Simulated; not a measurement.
# RbO, a composed functional: a self-consistent calculation at fixed positions

Program: an electronic-structure code (development build), plane waves with its own PAW datasets. The cell is a known structure type with other elements put in, then strained and with its atoms displaced. It was generated, and needn't be a real material.

## Input

Lengths are in Å, energies in eV and positions fractional. Keys for the starting density, mixing and convergence are left out.

```yaml
crystal:
  lattice:
    - [-0.012512, 3.033026, 3.023557]
    - [3.032131, -0.041859, 3.052904]
    - [2.998602, 3.028843, -0.00833]
  atoms:
    - { symbol: Rb, position: [0.95342, 0.084167, 0.986997] }
    - { symbol: O, position: [0.256109, 0.28323, 0.24247] }
kpoints:
  mp_grid: { grid: [5, 5, 5], shift: [0.0, 0.5, 0.5] }
magnetization:
  spin_polarized: false
scf:
  occupations: { method: gaussian, width: 0.0398 }
  lower_state_search: "off"
hamiltonian:
  pseudopotentials: { kind: paw }
  xc: { exchange: r2scan, correlation: pbe }
basis:
  ecutwfc: 500
```

## Result

- Free energy: -3843.8494 eV per cell, -1921.9247 eV per atom (its zero depends on the PAW datasets)
- Energy extrapolated to zero smearing: -3843.8460 eV per cell
- Valence electrons: 15
- k-points at the start of the run: 63
- Spin: not polarised

Electrons near each atom are the smooth valence density's integral over a sphere (radii in Å: Rb 1.40, O 0.95). The spheres may overlap, only waves up to 11 Å⁻¹ are summed, and the values aren't ionic charges.

| Atom | Electrons |
|---|---|
| Rb 1 | 7.53 |
| O 2 | 5.42 |

Long-wave Fourier components of the smooth valence density, as its integral over the cell times exp(-iG·r), in electrons:

| h k l | d, Å | Re | Im |
|---|---|---|---|
| 0 1 0 | 3.549 | 3.35 | -7.43 |
| 1 0 0 | 3.504 | 4.60 | -3.59 |
| 0 0 1 | 3.497 | 5.22 | -4.57 |
| 1 1 1 | 3.485 | 5.91 | 4.10 |
| 1 0 1 | 3.051 | -0.54 | 1.53 |
| 1 1 0 | 3.042 | -0.23 | 0.10 |
| 0 1 1 | 3.021 | -0.62 | -1.11 |
| 0 1 -1 | 2.168 | 4.99 | -2.13 |
| 1 -1 0 | 2.163 | 4.77 | 2.23 |
| 1 2 1 | 2.151 | 4.66 | -2.68 |
| 2 1 1 | 2.141 | 5.38 | -0.46 |
| 1 0 -1 | 2.136 | 5.42 | 0.19 |
| 1 1 2 | 2.131 | 5.35 | -0.65 |
| 1 -1 1 | 1.853 | 1.43 | -1.42 |

This state isn't known to be the ground state.
